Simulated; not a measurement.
# SbPtF6, a composed functional: a self-consistent calculation at fixed positions

Program: an electronic-structure code (development build), plane waves with its own PAW datasets. The cell is a known structure type with other elements put in, at an estimated volume. It was generated, and needn't be a real material.

## Input

Lengths are in Å, energies in eV and positions fractional. Keys for the starting density, mixing and convergence are left out.

```yaml
crystal:
  lattice:
    - [5.349639, 0.0, 0.0]
    - [-2.67482, 4.632928, 0.0]
    - [0.0, -3.088615, 5.067185]
  atoms:
    - { symbol: Sb, position: [0.0, 0.0, 0.0] }
    - { symbol: Pt, position: [0.5, 0.0, 0.5] }
    - { symbol: F, position: [0.2743, 0.1651, 0.7361] }
    - { symbol: F, position: [0.571, 0.8453, 0.7361] }
    - { symbol: F, position: [0.8908, 0.4618, 0.7361] }
    - { symbol: F, position: [0.7257, 0.8349, 0.2639] }
    - { symbol: F, position: [0.429, 0.1547, 0.2639] }
    - { symbol: F, position: [0.1092, 0.5382, 0.2639] }
kpoints:
  mp_grid: { grid: [4, 5, 4], shift: [0.0, 0.0, 0.0] }
magnetization:
  spin_polarized: false
scf:
  occupations: { method: tetrahedron }
  lower_state_search: "off"
hamiltonian:
  pseudopotentials: { kind: paw }
  xc:
    exchange: { pbe: { weight: 1.0, kappa: 0.901, mu: 0.2008 } }
    correlation: pbesol
basis:
  ecutwfc: 420
```

## Result

- Free energy: -23838.3505 eV per cell, -2979.7938 eV per atom (its zero depends on the PAW datasets)
- Valence electrons: 75
- k-points at the start of the run: 42
- Spin: not polarised

Electrons near each atom are the smooth valence density's integral over a sphere (radii in Å: Sb 1.40, Pt 1.40, F 0.96). The spheres may overlap, only waves up to 11 Å⁻¹ are summed, and the values aren't ionic charges.

| Atom | Electrons |
|---|---|
| Sb 1 | 12.61 |
| Pt 2 | 17.04 |
| F 3 | 6.67 |
| F 4 | 6.67 |
| F 5 | 6.67 |
| F 6 | 6.67 |
| F 7 | 6.67 |
| F 8 | 6.67 |

Long-wave Fourier components of the smooth valence density, as its integral over the cell times exp(-iG·r), in electrons:

| h k l | d, Å | Re | Im |
|---|---|---|---|
| 0 0 1 | 5.067 | -6.26 | 0.00 |
| 0 1 -1 | 4.432 | -6.25 | 0.00 |
| 1 0 0 | 4.432 | -6.25 | 0.00 |
| 1 -1 0 | 4.432 | -6.26 | 0.00 |
| 0 1 0 | 3.956 | 24.5 | 0.00 |
| 1 0 -1 | 3.956 | 24.5 | 0.00 |
| 1 -1 1 | 3.956 | 24.5 | 0.00 |
| 1 -1 -1 | 2.938 | 18.5 | 0.00 |
| 0 1 -2 | 2.938 | 18.5 | 0.00 |
| 1 0 1 | 2.938 | 18.5 | 0.00 |
| 1 1 -1 | 2.675 | 2.73 | 0.00 |
| 1 -2 1 | 2.675 | 2.73 | 0.00 |
| 2 -1 0 | 2.675 | 2.73 | 0.00 |
| 0 1 1 | 2.542 | 1.20 | 0.00 |

This state isn't known to be the ground state.
